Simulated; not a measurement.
# CoO4BrBi2, PBE: a self-consistent calculation at fixed positions

Program: an electronic-structure code (development build), plane waves with its own PAW datasets. The cell is a known structure type with other elements put in, at an estimated volume. It was generated, and needn't be a real material.

## Input

Lengths are in Å, energies in eV and positions fractional. Keys for the starting density, mixing and convergence are left out.

```yaml
crystal:
  lattice:
    - [3.782715, 0.0, 0.0]
    - [0.0, 3.782715, 0.0]
    - [0.0, 0.0, 8.927271]
  atoms:
    - { symbol: Co, position: [0.0, 0.0, 0.0] }
    - { symbol: O, position: [0.5, 0.0, 0.846] }
    - { symbol: O, position: [0.0, 0.5, 0.846] }
    - { symbol: O, position: [0.5, 0.0, 0.154] }
    - { symbol: O, position: [0.0, 0.5, 0.154] }
    - { symbol: Br, position: [0.0, 0.0, 0.5] }
    - { symbol: Bi, position: [0.5, 0.5, 0.7271] }
    - { symbol: Bi, position: [0.5, 0.5, 0.2729] }
kpoints:
  mp_grid: { grid: [5, 5, 2], shift: [0.0, 0.0, 0.0] }
magnetization:
  spin_polarized: false
scf:
  occupations: { method: fermi_dirac, width: 0.1154 }
  lower_state_search: "off"
hamiltonian:
  pseudopotentials: { kind: paw }
  xc: pbe
basis:
  ecutwfc: 420
```

## Result

- Free energy: -34967.7613 eV per cell, -4370.9702 eV per atom (its zero depends on the PAW datasets)
- Energy extrapolated to zero smearing: -34967.5944 eV per cell
- Valence electrons: 78
- k-points at the start of the run: 12
- Spin: not polarised

Electrons near each atom are the smooth valence density's integral over a sphere (radii in Å: Co 1.39, O 0.95, Br 1.40, Bi 1.40). The spheres may overlap, only waves up to 11 Å⁻¹ are summed, and the values aren't ionic charges.

| Atom | Electrons |
|---|---|
| Co 1 | 15.92 |
| O 2 | 5.61 |
| O 3 | 5.61 |
| O 4 | 5.61 |
| O 5 | 5.61 |
| Br 6 | 6.10 |
| Bi 7 | 12.91 |
| Bi 8 | 12.91 |

Long-wave Fourier components of the smooth valence density, as its integral over the cell times exp(-iG·r), in electrons:

| h k l | d, Å | Re | Im |
|---|---|---|---|
| 0 0 1 | 8.927 | 19.2 | 0.00 |
| 0 0 2 | 4.464 | -8.84 | 0.00 |
| 0 1 0 | 3.783 | -1.43 | 0.00 |
| 1 0 0 | 3.783 | -1.43 | 0.00 |
| 0 1 1 | 3.483 | 12.3 | 0.00 |
| 0 1 -1 | 3.483 | 12.3 | 0.00 |
| 1 0 1 | 3.483 | 12.3 | 0.00 |
| 1 0 -1 | 3.483 | 12.3 | 0.00 |
| 0 0 3 | 2.976 | -1.03 | 0.00 |
| 0 1 2 | 2.886 | 29.3 | 0.00 |
| 0 1 -2 | 2.886 | 29.3 | 0.00 |
| 1 0 2 | 2.886 | 29.3 | 0.00 |
| 1 0 -2 | 2.886 | 29.3 | 0.00 |
| 1 1 0 | 2.675 | 11.3 | 0.00 |

This state isn't known to be the ground state.
